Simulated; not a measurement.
# Al2LuGe2, a composed functional: a self-consistent calculation at fixed positions

Program: an electronic-structure code (development build), plane waves with its own PAW datasets. The cell matches entry 1537026 of the Crystallography Open Database, at 1.011 times its volume per atom.

## Input

Lengths are in Å, energies in eV and positions fractional. Keys for the starting density, mixing and convergence are left out.

```yaml
crystal:
  lattice:
    - [4.175429, 0.0, 0.0]
    - [-2.087714, 3.616032, 0.0]
    - [0.0, 0.0, 6.639534]
  atoms:
    - { symbol: Al, position: [0.3333, 0.6667, 0.6415] }
    - { symbol: Al, position: [0.6667, 0.3333, 0.3585] }
    - { symbol: Lu, position: [0.0, 0.0, 0.0] }
    - { symbol: Ge, position: [0.3333, 0.6667, 0.25137] }
    - { symbol: Ge, position: [0.6667, 0.3333, 0.74863] }
kpoints:
  mp_grid: { grid: [5, 5, 3], shift: [0.0, 0.0, 0.0] }
magnetization:
  spin_polarized: false
scf:
  occupations: { method: fermi_dirac }
  lower_state_search: "off"
hamiltonian:
  pseudopotentials: { kind: paw }
  xc:
    exchange: { pbe: { weight: 1.0, kappa: 0.698, mu: 0.2127 } }
    correlation: { pbe: { weight: 1.0, beta: 0.0518 } }
basis:
  ecutwfc: 420
```

## Result

- Free energy: -24394.0114 eV per cell, -4878.8023 eV per atom (its zero depends on the PAW datasets)
- Energy extrapolated to zero smearing: -24393.9871 eV per cell
- Valence electrons: 59
- k-points at the start of the run: 24
- Spin: not polarised

Electrons near each atom are the smooth valence density's integral over a sphere (radii in Å: Al 1.40, Lu 1.40, Ge 1.40). The spheres may overlap, only waves up to 11 Å⁻¹ are summed, and the values aren't ionic charges.

| Atom | Electrons |
|---|---|
| Al 1 | 2.23 |
| Al 2 | 2.23 |
| Lu 3 | 22.88 |
| Ge 4 | 13.31 |
| Ge 5 | 13.31 |

Long-wave Fourier components of the smooth valence density, as its integral over the cell times exp(-iG·r), in electrons:

| h k l | d, Å | Re | Im |
|---|---|---|---|
| 0 0 1 | 6.639 | 19.8 | 0.00 |
| 0 1 0 | 3.616 | 7.25 | 0.00 |
| 1 0 0 | 3.616 | 7.25 | 0.00 |
| 1 -1 0 | 3.616 | 7.24 | 0.00 |
| 0 0 2 | 3.320 | -2.81 | 0.00 |
| 0 1 1 | 3.176 | 34.7 | 0.00 |
| 0 1 -1 | 3.176 | 1.59 | 0.00 |
| 1 0 1 | 3.176 | 1.59 | 0.00 |
| 1 0 -1 | 3.176 | 34.7 | 0.00 |
| 1 -1 1 | 3.176 | 34.7 | 0.00 |
| 1 -1 -1 | 3.176 | 1.60 | 0.00 |
| 0 1 2 | 2.446 | 23.3 | 0.00 |
| 0 1 -2 | 2.446 | 23.6 | 0.00 |
| 1 0 2 | 2.446 | 23.6 | 0.00 |

This state isn't known to be the ground state.
